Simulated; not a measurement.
# Sc2Au2Si2, r2SCAN with spin-orbit coupling: a self-consistent calculation at fixed positions

Program: an electronic-structure code (development build), plane waves with its own PAW datasets. The cell is strained, with displaced atoms. It was generated, and needn't be a real material.

## Input

Lengths are in Å, energies in eV and positions fractional. Keys for the starting density, mixing and convergence are left out.

```yaml
crystal:
  lattice:
    - [4.404602, -0.064002, 0.003908]
    - [-2.257729, 3.701513, -0.009197]
    - [0.006311, -0.013508, 6.855627]
  atoms:
    - { symbol: Sc, position: [0.001249, 0.99768, 0.505197] }
    - { symbol: Au, position: [0.657916, 0.350846, 0.190487] }
    - { symbol: Au, position: [0.71049, 0.411434, 0.788705] }
    - { symbol: Sc, position: [0.000697, 0.967007, 0.977184] }
    - { symbol: Si, position: [0.349043, 0.683075, 0.290181] }
    - { symbol: Si, position: [0.342725, 0.680614, 0.717173] }
kpoints:
  mp_grid: { grid: [5, 5, 3], shift: [0.0, 0.0, 0.5] }
magnetization:
  noncollinear: true
  spin_orbit: true
scf:
  occupations: { method: fermi_dirac }
hamiltonian:
  pseudopotentials: { kind: paw_fr }
  xc: r2scan
basis:
  ecutwfc: 500
```

## Result

- Free energy: -31838.6019 eV per cell, -5306.4337 eV per atom (its zero depends on the PAW datasets)
- Energy extrapolated to zero smearing: -31838.5837 eV per cell
- Valence electrons: 68
- k-points at the start of the run: 38
- Spin: spinor wavefunctions, with every site's spin moment under 0.01 μB

Electrons near each atom are the smooth valence density's integral over a sphere (radii in Å: Sc 1.40, Au 1.40, Si 1.40). The spheres may overlap, only waves up to 11 Å⁻¹ are summed, and the values aren't ionic charges.

| Atom | Electrons |
|---|---|
| Sc 1 | 9.45 |
| Au 2 | 18.07 |
| Au 3 | 18.22 |
| Sc 4 | 9.67 |
| Si 5 | 3.34 |
| Si 6 | 3.48 |

Long-wave Fourier components of the smooth valence density, as the integral over the cell of the density times exp(-iG·r), in electrons:

| h k l | d, Å | Re | Im |
|---|---|---|---|
| 0 0 1 | 6.856 | 8.90 | 2.36 |
| 1 -1 0 | 3.826 | 3.84 | -25.1 |
| 1 0 0 | 3.727 | 1.88 | 21.9 |
| 0 1 0 | 3.668 | -6.62 | -13.4 |
| 0 0 2 | 3.428 | -10.0 | -1.13 |
| 1 -1 1 | 3.346 | -1.52 | -7.62 |
| 1 -1 -1 | 3.336 | -3.30 | -10.8 |
| 1 0 -1 | 3.275 | -0.94 | 2.68 |
| 1 0 1 | 3.274 | -4.92 | 12.0 |
| 0 1 -1 | 3.240 | -1.97 | -2.28 |
| 0 1 1 | 3.229 | -8.41 | -6.79 |
| 1 -1 2 | 2.557 | 14.5 | 15.1 |
| 1 -1 -2 | 2.549 | 17.7 | 10.9 |
| 1 0 -2 | 2.524 | 15.8 | -17.3 |

This state isn't known to be the ground state.
